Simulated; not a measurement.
# P2Pd2Sr, PBE: a self-consistent calculation at fixed positions

Program: an electronic-structure code (development build), plane waves with its own PAW datasets. The cell matches entry 1538576 of the Crystallography Open Database, at 1.045 times its volume per atom.

## Input

Lengths are in Å, energies in eV and positions fractional. Keys for the starting density, mixing and convergence are left out.

```yaml
crystal:
  lattice:
    - [0.0, 4.304012, 0.0]
    - [4.304012, 0.0, 0.0]
    - [2.152006, 2.152006, -4.931701]
  atoms:
    - { symbol: P, position: [0.386, 0.386, 0.228] }
    - { symbol: P, position: [0.614, 0.614, 0.772] }
    - { symbol: Pd, position: [0.75, 0.25, 0.5] }
    - { symbol: Pd, position: [0.25, 0.75, 0.5] }
    - { symbol: Sr, position: [0.0, 0.0, 0.0] }
kpoints:
  mp_grid: { grid: [5, 5, 4], shift: [0.5, 0.5, 0.5] }
magnetization:
  spin_polarized: false
scf:
  occupations: { method: fermi_dirac }
  lower_state_search: "off"
hamiltonian:
  pseudopotentials: { kind: paw }
  xc: pbe
basis:
  ecutwfc: 420
```

## Result

- Free energy: -19005.4937 eV per cell, -3801.0987 eV per atom (its zero depends on the PAW datasets)
- Energy extrapolated to zero smearing: -19005.4565 eV per cell
- Valence electrons: 56
- k-points at the start of the run: 30
- Spin: not polarised

Electrons near each atom are the smooth valence density's integral over a sphere (radii in Å: P 1.39, Pd 1.40, Sr 1.40). The spheres may overlap, only waves up to 11 Å⁻¹ are summed, and the values aren't ionic charges.

| Atom | Electrons |
|---|---|
| P 1 | 4.71 |
| P 2 | 4.71 |
| Pd 3 | 17.38 |
| Pd 4 | 17.38 |
| Sr 5 | 8.10 |

Long-wave Fourier components of the smooth valence density, as its integral over the cell times exp(-iG·r), in electrons:

| h k l | d, Å | Re | Im |
|---|---|---|---|
| 0 0 1 | 4.932 | -22.2 | 0.00 |
| 0 1 0 | 3.945 | 1.93 | 0.00 |
| 0 1 1 | 3.945 | 1.93 | 0.00 |
| 1 0 0 | 3.945 | 1.93 | 0.00 |
| 1 0 1 | 3.945 | 1.93 | 0.00 |
| 1 1 1 | 3.043 | -15.3 | 0.00 |
| 1 -1 0 | 3.043 | -15.3 | 0.00 |
| 0 1 2 | 2.613 | 5.12 | 0.00 |
| 0 1 -1 | 2.613 | 5.12 | 0.00 |
| 1 0 2 | 2.613 | 5.12 | 0.00 |
| 1 0 -1 | 2.613 | 5.12 | 0.00 |
| 1 1 0 | 2.590 | 24.6 | 0.00 |
| 1 1 2 | 2.590 | 24.6 | 0.00 |
| 1 -1 1 | 2.590 | 24.6 | 0.00 |

This state isn't known to be the ground state.
